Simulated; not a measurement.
# PdH3Eu, PBE: a self-consistent calculation at fixed positions

Program: an electronic-structure code (development build), plane waves with its own PAW datasets. The cell is a known structure type with other elements put in, at an estimated volume. It was generated, and needn't be a real material.

## Input

Lengths are in Å, energies in eV and positions fractional. Keys for the starting density, mixing and convergence are left out.

```yaml
crystal:
  lattice:
    - [3.81817467, 0.0, 0.0]
    - [0.0, 3.81817467, 0.0]
    - [0.0, 0.0, 3.81817467]
  atoms:
    - { symbol: Pd, position: [0.0, 0.0, 0.0], spin: 1.0 }
    - { symbol: H, position: [0.5, 0.0, 0.0] }
    - { symbol: H, position: [0.0, 0.5, 0.0] }
    - { symbol: H, position: [0.0, 0.0, 0.5] }
    - { symbol: Eu, position: [0.5, 0.5, 0.5], spin: -7.0 }
kpoints:
  mp_grid: { grid: [5, 5, 5], shift: [0.0, 0.0, 0.0] }
magnetization:
  spin_polarized: true
scf:
  occupations: { method: gaussian, width: 0.1045 }
hamiltonian:
  pseudopotentials: { kind: paw }
  xc: pbe
basis:
  ecutwfc: 420
```

## Result

- Free energy: -15789.4707 eV per cell, -3157.8941 eV per atom (its zero depends on the PAW datasets)
- Energy extrapolated to zero smearing: -15789.4630 eV per cell
- Valence electrons: 38
- k-points at the start of the run: 10
- Spin: collinear
- Total spin moment of the cell: about -7.0 μB

Electrons near each atom are the smooth valence density's integral over a sphere (radii in Å: Pd 1.40, H 0.66, Eu 1.40). The spheres may overlap, only waves up to 11 Å⁻¹ are summed, and the values aren't ionic charges. The spin moments are the program's own, from other spheres that don't overlap.

| Atom | Electrons | Spin moment, μB |
|---|---|---|
| Pd 1 | 17.48 | -0.03 |
| H 2 | 0.64 | 0.01 |
| H 3 | 0.64 | 0.01 |
| H 4 | 0.64 | 0.01 |
| Eu 5 | 14.80 | -6.68 |

Long-wave Fourier components of the smooth valence density, as its integral over the cell times exp(-iG·r), in electrons:

| h k l | d, Å | Re | Im |
|---|---|---|---|
| 0 0 1 | 3.818 | 2.80 | 0.00 |
| 0 1 0 | 3.818 | 2.80 | 0.00 |
| 1 0 0 | 3.818 | 2.80 | 0.00 |
| 0 1 1 | 2.700 | 18.8 | 0.00 |
| 0 1 -1 | 2.700 | 18.8 | 0.00 |
| 1 0 1 | 2.700 | 18.8 | 0.00 |
| 1 0 -1 | 2.700 | 18.8 | 0.00 |
| 1 1 0 | 2.700 | 18.8 | 0.00 |
| 1 -1 0 | 2.700 | 18.8 | 0.00 |
| 1 1 1 | 2.204 | -0.04 | 0.00 |
| 1 1 -1 | 2.204 | -0.04 | 0.00 |
| 1 -1 1 | 2.204 | -0.04 | 0.00 |
| 1 -1 -1 | 2.204 | -0.04 | 0.00 |
| 0 0 2 | 1.909 | 13.5 | 0.00 |

This state isn't known to be the ground state.
